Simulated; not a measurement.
# HgNa4P2, revPBE: a self-consistent calculation at fixed positions

Program: an electronic-structure code (development build), plane waves with its own PAW datasets. The cell is a crystal's, with a point defect. It was generated, and needn't be a real material.

## Input

Lengths are in Å, energies in eV and positions fractional. Keys for the starting density, mixing and convergence are left out.

```yaml
crystal:
  lattice:
    - [2.346668, 4.280678, 0.01205]
    - [-2.417017, 4.321294, 0.069127]
    - [-0.067056, -2.793005, 8.090808]
  atoms:
    - { symbol: Hg, position: [0.376508, 0.418315, 0.17541] }
    - { symbol: Na, position: [0.61652, 0.597219, 0.81956] }
    - { symbol: Na, position: [0.966901, 0.019299, 0.994454] }
    - { symbol: P, position: [0.113216, 0.102718, 0.252646] }
    - { symbol: P, position: [0.922519, 0.912399, 0.741123] }
    - { symbol: Na, position: [0.180012, 0.232663, 0.621292] }
    - { symbol: Na, position: [0.77079, 0.800416, 0.375198] }
kpoints:
  mp_grid: { grid: [5, 4, 3], shift: [0.0, 0.0, 0.0] }
magnetization:
  spin_polarized: false
scf:
  occupations: { method: fermi_dirac, width: 0.0255 }
  lower_state_search: "off"
hamiltonian:
  pseudopotentials: { kind: paw }
  xc: revpbe
basis:
  ecutwfc: 420
```

## Result

- Free energy: -21291.7468 eV per cell, -3041.6781 eV per atom (its zero depends on the PAW datasets)
- Energy extrapolated to zero smearing: -21291.7436 eV per cell
- Valence electrons: 66
- k-points at the start of the run: 31
- Spin: not polarised

Electrons near each atom are the smooth valence density's integral over a sphere (radii in Å: Hg 1.40, Na 1.40, P 1.39). The spheres may overlap, only waves up to 11 Å⁻¹ are summed, and the values aren't ionic charges.

| Atom | Electrons |
|---|---|
| Hg 1 | 18.52 |
| Na 2 | 8.32 |
| Na 3 | 9.11 |
| P 4 | 4.38 |
| P 5 | 4.48 |
| Na 6 | 8.28 |
| Na 7 | 8.30 |

Long-wave Fourier components of the smooth valence density, as its integral over the cell times exp(-iG·r), in electrons:

| h k l | d, Å | Re | Im |
|---|---|---|---|
| 0 0 1 | 8.115 | 7.96 | -8.58 |
| 1 1 -1 | 4.221 | 0.44 | 5.49 |
| 0 1 0 | 4.155 | -3.81 | -4.75 |
| 1 1 0 | 4.078 | 2.51 | 7.21 |
| 1 0 0 | 4.072 | -0.01 | -4.17 |
| 0 0 2 | 4.058 | -12.2 | -6.35 |
| 0 1 -1 | 3.931 | 0.14 | -7.82 |
| 1 0 -1 | 3.931 | 4.32 | -8.39 |
| 0 1 1 | 3.502 | -6.21 | 3.08 |
| 1 1 -2 | 3.482 | -8.03 | -0.91 |
| 1 0 1 | 3.404 | -8.97 | 4.73 |
| 1 1 1 | 3.253 | 35.8 | 3.31 |
| 1 0 -2 | 3.170 | 35.9 | 1.97 |
| 0 1 -2 | 3.134 | 34.7 | -6.28 |

This state isn't known to be the ground state.
